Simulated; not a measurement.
# YSb, PBEsol: a self-consistent calculation at fixed positions

Program: an electronic-structure code (development build), plane waves with its own PAW datasets. The cell is a known structure type with other elements put in, at an estimated volume. It was generated, and needn't be a real material.

## Input

Lengths are in Å, energies in eV and positions fractional. Keys for the starting density, mixing and convergence are left out.

```yaml
crystal:
  lattice:
    - [0.0, 3.07071, 3.07071]
    - [3.07071, 0.0, 3.07071]
    - [3.07071, 3.07071, 0.0]
  atoms:
    - { symbol: "Y", position: [0.0, 0.0, 0.0] }
    - { symbol: Sb, position: [0.5, 0.5, 0.5] }
kpoints:
  mp_grid: { grid: [5, 5, 5], shift: [0.0, 0.0, 0.0] }
magnetization:
  spin_polarized: false
scf:
  occupations: { method: fermi_dirac }
  lower_state_search: "off"
hamiltonian:
  pseudopotentials: { kind: paw }
  xc: pbesol
basis:
  ecutwfc: 420
```

## Result

- Free energy: -10205.5713 eV per cell, -5102.7856 eV per atom (its zero depends on the PAW datasets)
- Energy extrapolated to zero smearing: -10205.5640 eV per cell
- Valence electrons: 26
- k-points at the start of the run: 10
- Spin: not polarised

Electrons near each atom are the smooth valence density's integral over a sphere (radii in Å: Y 1.40, Sb 1.40). The spheres may overlap, only waves up to 11 Å⁻¹ are summed, and the values aren't ionic charges.

| Atom | Electrons |
|---|---|
| Y 1 | 8.83 |
| Sb 2 | 13.33 |

Long-wave Fourier components of the smooth valence density, as its integral over the cell times exp(-iG·r), in electrons:

| h k l | d, Å | Re | Im |
|---|---|---|---|
| 0 1 0 | 3.546 | -3.97 | 0.00 |
| 1 0 0 | 3.546 | -3.97 | 0.00 |
| 1 1 1 | 3.546 | -3.97 | 0.00 |
| 0 0 1 | 3.546 | -3.97 | 0.00 |
| 0 1 1 | 3.071 | 14.4 | 0.00 |
| 1 0 1 | 3.071 | 14.4 | 0.00 |
| 1 1 0 | 3.071 | 14.4 | 0.00 |
| 0 1 -1 | 2.171 | 9.73 | 0.00 |
| 1 0 -1 | 2.171 | 9.73 | 0.00 |
| 1 2 1 | 2.171 | 9.73 | 0.00 |
| 1 -1 0 | 2.171 | 9.73 | 0.00 |
| 2 1 1 | 2.171 | 9.73 | 0.00 |
| 1 1 2 | 2.171 | 9.73 | 0.00 |
| 0 2 1 | 1.852 | -2.81 | 0.00 |

This state isn't known to be the ground state.
